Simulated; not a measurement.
# CNSH2, r2SCAN: a self-consistent calculation at fixed positions

Program: an electronic-structure code (development build), plane waves with its own PAW datasets. The system is an isolated atom, molecule or cluster in a periodic box.

## Input

Lengths are in Å, energies in eV and positions fractional. Keys for the starting density, mixing and convergence are left out.

```yaml
crystal:
  lattice:
    - [9.961127, 0.0, 0.0]
    - [0.0, 9.153391, 0.0]
    - [0.0, 0.0, 9.583583]
  atoms:
    - { symbol: C, position: [0.372245306, 0.394226479, 0.515023117], spin: 1.0 }
    - { symbol: "N", position: [0.473313623, 0.410805913, 0.592285371] }
    - { symbol: S, position: [0.620029249, 0.467012359, 0.520828807] }
    - { symbol: H, position: [0.376211735, 0.412264669, 0.407714629] }
    - { symbol: H, position: [0.627754694, 0.605773521, 0.580613163] }
kpoints:
  mp_grid: { grid: [1, 1, 1], shift: [0.0, 0.0, 0.0] }
magnetization:
  spin_polarized: true
scf:
  occupations: { method: fermi_dirac }
hamiltonian:
  pseudopotentials: { kind: paw }
  xc: r2scan
basis:
  ecutwfc: 500
```

## Result

- Free energy: -1570.4563 eV per cell, -314.0913 eV per atom (its zero depends on the PAW datasets)
- Energy extrapolated to zero smearing: -1570.4562 eV per cell
- Valence electrons: 17
- k-points at the start of the run: 1
- Spin: collinear
- Total spin moment of the cell: about 1.0 μB

Electrons near each atom are the smooth valence density's integral over a sphere (radii in Å: C 1.06, N 1.02, S 1.32, H 0.66). The spheres may overlap, only waves up to 11 Å⁻¹ are summed, and the values aren't ionic charges. The spin moments are the program's own, from other spheres that don't overlap.

| Atom | Electrons | Spin moment, μB |
|---|---|---|
| C 1 | 4.47 | 0.14 |
| N 2 | 5.36 | 0.02 |
| S 3 | 5.75 | 0.03 |
| H 4 | 0.91 | 0.04 |
| H 5 | 0.71 | -0.01 |

Long-wave Fourier components of the smooth valence density, as its integral over the cell times exp(-iG·r), in electrons:

| h k l | d, Å | Re | Im |
|---|---|---|---|
| 1 0 0 | 9.961 | -12.7 | 0.32 |
| 0 0 1 | 9.584 | -14.8 | 3.75 |
| 0 1 0 | 9.153 | -13.9 | -5.99 |
| 1 0 1 | 6.906 | 10.6 | -3.51 |
| 1 0 -1 | 6.906 | 11.3 | 2.91 |
| 1 1 0 | 6.740 | 8.52 | 3.90 |
| 1 -1 0 | 6.740 | 12.4 | -5.41 |
| 0 1 1 | 6.619 | 13.4 | 2.17 |
| 0 1 -1 | 6.619 | 10.8 | 8.21 |
| 1 1 1 | 5.513 | -8.22 | -0.96 |
| 1 1 -1 | 5.513 | -6.41 | -5.60 |
| 1 -1 1 | 5.513 | -9.11 | 7.52 |
| 1 -1 -1 | 5.513 | -12.3 | 1.83 |
| 2 0 0 | 4.981 | 4.20 | 0.21 |

This state isn't known to be the ground state.
